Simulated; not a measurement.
# Fe2P6, PBE with spin-orbit coupling: a self-consistent calculation at fixed positions

Program: an electronic-structure code (development build), plane waves with its own PAW datasets. The cell is a known structure type with other elements put in, at an estimated volume. It was generated, and needn't be a real material.

## Input

Lengths are in Å, energies in eV and positions fractional. Keys for the starting density, mixing and convergence are left out.

```yaml
crystal:
  lattice:
    - [2.87114785, -5.18609952, 0.0]
    - [2.87114785, -1.79827765, -4.86433787]
    - [6.11933861, 0.0, 0.0]
  atoms:
    - { symbol: Fe, position: [0.0, 0.0, 0.0], spin: 4, spin_axis: [1.0, 0.0, 0.0] }
    - { symbol: Fe, position: [0.5, 0.5, 0.5], spin: 4, spin_axis: [1.0, 0.0, 0.0] }
    - { symbol: P, position: [0.3393, 0.75, 0.75] }
    - { symbol: P, position: [0.1607, 0.3393, 0.75] }
    - { symbol: P, position: [0.75, 0.1607, 0.75] }
    - { symbol: P, position: [0.6607, 0.25, 0.25] }
    - { symbol: P, position: [0.8393, 0.6607, 0.25] }
    - { symbol: P, position: [0.25, 0.8393, 0.25] }
kpoints:
  mp_grid: { grid: [4, 4, 4], shift: [0.0, 0.0, 0.0] }
magnetization:
  noncollinear: true
  spin_orbit: true
scf:
  occupations: { method: fermi_dirac }
hamiltonian:
  pseudopotentials: { kind: paw_fr }
  xc: pbe
basis:
  ecutwfc: 420
```

## Result

- Free energy: -13491.3084 eV per cell, -1686.4136 eV per atom (its zero depends on the PAW datasets)
- Energy extrapolated to zero smearing: -13491.1937 eV per cell
- Valence electrons: 62
- k-points at the start of the run: 24
- Spin: spinor wavefunctions, with every site's spin moment under 0.01 μB

Electrons near each atom are the smooth valence density's integral over a sphere (radii in Å: Fe 1.40, P 1.39). The spheres may overlap, only waves up to 11 Å⁻¹ are summed, and the values aren't ionic charges.

| Atom | Electrons |
|---|---|
| Fe 1 | 16.85 |
| Fe 2 | 16.85 |
| P 3 | 4.36 |
| P 4 | 4.36 |
| P 5 | 4.36 |
| P 6 | 4.36 |
| P 7 | 4.36 |
| P 8 | 4.36 |

Long-wave Fourier components of the smooth valence density, as its integral over the cell times exp(-iG·r), in electrons:

| h k l | d, Å | Re | Im |
|---|---|---|---|
| 1 1 0 | 4.256 | 30.8 | 0.00 |
| 1 0 1 | 4.256 | 30.8 | 0.00 |
| 0 1 1 | 4.256 | 30.8 | 0.00 |
| 0 1 -1 | 3.057 | 20.9 | 0.00 |
| 1 0 -1 | 3.057 | 20.9 | 0.00 |
| 1 1 2 | 3.057 | 20.9 | 0.00 |
| 1 -1 0 | 2.964 | 18.7 | 0.00 |
| 1 2 1 | 2.964 | 18.7 | 0.00 |
| 2 1 1 | 2.964 | 18.7 | 0.00 |
| 1 2 0 | 2.559 | 4.21 | 0.00 |
| 2 1 0 | 2.559 | -4.21 | 0.00 |
| 1 -1 1 | 2.559 | -4.21 | 0.00 |
| 1 -1 -1 | 2.559 | 4.21 | 0.00 |
| 1 2 2 | 2.559 | -4.21 | 0.00 |

This state isn't known to be the ground state.
